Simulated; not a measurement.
# Te2Pb2, r2SCAN: a self-consistent calculation at fixed positions

Program: an electronic-structure code (development build), plane waves with its own PAW datasets. The cell is strained, with displaced atoms. It was generated, and needn't be a real material.

## Input

Lengths are in Å, energies in eV and positions fractional. Keys for the starting density, mixing and convergence are left out.

```yaml
crystal:
  lattice:
    - [-3.256163, 6.442501, 3.260142]
    - [3.210717, 0.000829, 3.213038]
    - [3.189538, 3.176934, 0.022008]
  atoms:
    - { symbol: Te, position: [0.243306, 0.749396, 0.500893] }
    - { symbol: Te, position: [0.748613, 0.241251, 0.505091] }
    - { symbol: Pb, position: [0.001786, 0.002435, 0.015025] }
    - { symbol: Pb, position: [0.497562, 0.51255, 0.992262] }
kpoints:
  mp_grid: { grid: [3, 5, 5], shift: [0.0, 0.0, 0.0] }
magnetization:
  spin_polarized: false
scf:
  occupations: { method: fermi_dirac }
  lower_state_search: "off"
hamiltonian:
  pseudopotentials: { kind: paw }
  xc: r2scan
basis:
  ecutwfc: 500
```

## Result

- Free energy: -37833.2911 eV per cell, -9458.3228 eV per atom (its zero depends on the PAW datasets)
- Energy extrapolated to zero smearing: -37833.2907 eV per cell
- Valence electrons: 60
- k-points at the start of the run: 38
- Spin: not polarised

Electrons near each atom are the smooth valence density's integral over a sphere (radii in Å: Te 1.40, Pb 1.40). The spheres may overlap, only waves up to 11 Å⁻¹ are summed, and the values aren't ionic charges.

| Atom | Electrons |
|---|---|
| Te 1 | 14.15 |
| Te 2 | 14.14 |
| Pb 3 | 11.89 |
| Pb 4 | 11.88 |

Long-wave Fourier components of the smooth valence density, as its integral over the cell times exp(-iG·r), in electrons:

| h k l | d, Å | Re | Im |
|---|---|---|---|
| 1 0 0 | 7.479 | 0.49 | -0.31 |
| 0 1 0 | 3.863 | 0.61 | 0.60 |
| 0 1 1 | 3.862 | -0.33 | -0.73 |
| 1 0 1 | 3.832 | -0.70 | -1.54 |
| 2 0 0 | 3.739 | -4.20 | -1.06 |
| 1 1 1 | 3.704 | -4.26 | -2.01 |
| 1 -1 0 | 3.703 | -4.22 | 0.97 |
| 0 0 1 | 3.670 | -4.23 | 0.01 |
| 1 1 0 | 3.214 | 35.8 | 0.39 |
| 1 -1 -1 | 3.211 | 35.8 | 1.43 |
| 2 0 1 | 3.198 | 35.6 | 0.35 |
| 2 1 1 | 2.956 | -0.45 | -0.99 |
| 2 -1 0 | 2.954 | -1.04 | -0.88 |
| 1 0 -1 | 2.935 | -0.08 | 0.84 |

This state isn't known to be the ground state.
